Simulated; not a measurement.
# Mn3Rh3As3, PBEsol with spin-orbit coupling: a self-consistent calculation at fixed positions

Program: an electronic-structure code (development build), plane waves with its own PAW datasets. The cell is strained, with displaced atoms. It was generated, and needn't be a real material.

## Input

Lengths are in Å, energies in eV and positions fractional. Keys for the starting density, mixing and convergence are left out.

```yaml
crystal:
  lattice:
    - [6.352567, -0.044097, 0.125814]
    - [-3.214473, 5.413572, 0.009487]
    - [0.072088, 0.047897, 3.797936]
  atoms:
    - { symbol: Mn, position: [0.575219, 0.015188, 0.503002] }
    - { symbol: Mn, position: [0.436167, 0.412001, 0.497967] }
    - { symbol: Mn, position: [0.014082, 0.585327, 0.490153] }
    - { symbol: Rh, position: [0.241528, 0.00187, 0.025149] }
    - { symbol: Rh, position: [0.768768, 0.762571, 0.99339] }
    - { symbol: Rh, position: [0.999386, 0.259178, 0.995176] }
    - { symbol: As, position: [0.990635, 0.989229, 0.506723] }
    - { symbol: As, position: [0.351513, 0.683917, 0.996396] }
    - { symbol: As, position: [0.658189, 0.326326, 0.027294] }
kpoints:
  mp_grid: { grid: [4, 4, 5], shift: [0.5, 0.5, 0.0] }
magnetization:
  noncollinear: true
  spin_orbit: true
scf:
  occupations: { method: methfessel_paxton, width: 0.1167 }
hamiltonian:
  pseudopotentials: { kind: paw_fr }
  xc: pbesol
basis:
  ecutwfc: 420
```

## Result

- Free energy: -45066.6949 eV per cell, -5007.4105 eV per atom (its zero depends on the PAW datasets)
- Energy extrapolated to zero smearing: -45066.6956 eV per cell
- Valence electrons: 141
- k-points at the start of the run: 40
- Spin: spinor wavefunctions, with every site's spin moment under 0.01 μB

Electrons near each atom are the smooth valence density's integral over a sphere (radii in Å: Mn 1.40, Rh 1.40, As 1.40). The spheres may overlap, only waves up to 11 Å⁻¹ are summed, and the values aren't ionic charges.

| Atom | Electrons |
|---|---|
| Mn 1 | 14.42 |
| Mn 2 | 14.34 |
| Mn 3 | 14.35 |
| Rh 4 | 16.67 |
| Rh 5 | 16.71 |
| Rh 6 | 16.51 |
| As 7 | 14.77 |
| As 8 | 14.43 |
| As 9 | 14.57 |

Long-wave Fourier components of the smooth valence density, as the integral over the cell of the density times exp(-iG·r), in electrons:

| h k l | d, Å | Re | Im |
|---|---|---|---|
| 1 -1 0 | 5.506 | 3.67 | -3.59 |
| 1 0 0 | 5.435 | 4.46 | 0.88 |
| 0 1 0 | 5.390 | 7.16 | -0.42 |
| 0 0 1 | 3.795 | 13.6 | -2.96 |
| 1 0 1 | 3.182 | -1.04 | 0.86 |
| 2 -1 0 | 3.174 | 7.46 | 6.40 |
| 1 -1 1 | 3.155 | -4.51 | 4.05 |
| 1 -2 0 | 3.147 | 8.57 | -4.84 |
| 0 1 1 | 3.142 | -2.02 | 1.08 |
| 1 1 0 | 3.107 | 7.91 | 0.79 |
| 1 -1 -1 | 3.095 | 3.82 | 0.42 |
| 0 1 -1 | 3.065 | 1.28 | 0.45 |
| 1 0 -1 | 3.045 | 0.45 | -0.83 |
| 2 -2 0 | 2.753 | 12.6 | -5.55 |

A later search on this cell and these settings reached a state 338 meV per atom lower, so the state above isn't the ground state.
